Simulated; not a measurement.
# NiAl, PBE: a self-consistent calculation at fixed positions

Program: an electronic-structure code (development build), plane waves with its own PAW datasets. The cell is a known structure type with other elements put in, at an estimated volume. It was generated, and needn't be a real material.

## Input

Lengths are in Å, energies in eV and positions fractional. Keys for the starting density, mixing and convergence are left out.

```yaml
crystal:
  lattice:
    - [2.891911, 0.0, 0.0]
    - [0.0, 2.891911, 0.0]
    - [0.0, 0.0, 2.891911]
  atoms:
    - { symbol: Ni, position: [0.5, 0.5, 0.5] }
    - { symbol: Al, position: [0.0, 0.0, 0.0] }
kpoints:
  mp_grid: { grid: [6, 6, 6], shift: [0.0, 0.0, 0.0] }
magnetization:
  spin_polarized: false
scf:
  occupations: { method: fermi_dirac }
  lower_state_search: "off"
hamiltonian:
  pseudopotentials: { kind: paw }
  xc: pbe
basis:
  ecutwfc: 420
```

## Result

- Free energy: -6378.5204 eV per cell, -3189.2602 eV per atom (its zero depends on the PAW datasets)
- Energy extrapolated to zero smearing: -6378.5039 eV per cell
- Valence electrons: 21
- k-points at the start of the run: 20
- Spin: not polarised

Electrons near each atom are the smooth valence density's integral over a sphere (radii in Å: Ni 1.38, Al 1.40). The spheres may overlap, only waves up to 11 Å⁻¹ are summed, and the values aren't ionic charges.

| Atom | Electrons |
|---|---|
| Ni 1 | 17.87 |
| Al 2 | 2.47 |

Long-wave Fourier components of the smooth valence density, as its integral over the cell times exp(-iG·r), in electrons:

| h k l | d, Å | Re | Im |
|---|---|---|---|
| 0 0 1 | 2.892 | -13.0 | 0.00 |
| 0 1 0 | 2.892 | -13.0 | 0.00 |
| 1 0 0 | 2.892 | -13.0 | 0.00 |
| 0 1 1 | 2.045 | 10.5 | 0.00 |
| 0 1 -1 | 2.045 | 10.5 | 0.00 |
| 1 0 1 | 2.045 | 10.5 | 0.00 |
| 1 0 -1 | 2.045 | 10.5 | 0.00 |
| 1 1 0 | 2.045 | 10.5 | 0.00 |
| 1 -1 0 | 2.045 | 10.5 | 0.00 |
| 1 1 1 | 1.670 | -8.99 | 0.00 |
| 1 1 -1 | 1.670 | -8.99 | 0.00 |
| 1 -1 1 | 1.670 | -8.99 | 0.00 |
| 1 -1 -1 | 1.670 | -8.99 | 0.00 |
| 0 0 2 | 1.446 | 7.36 | 0.00 |

This state isn't known to be the ground state.
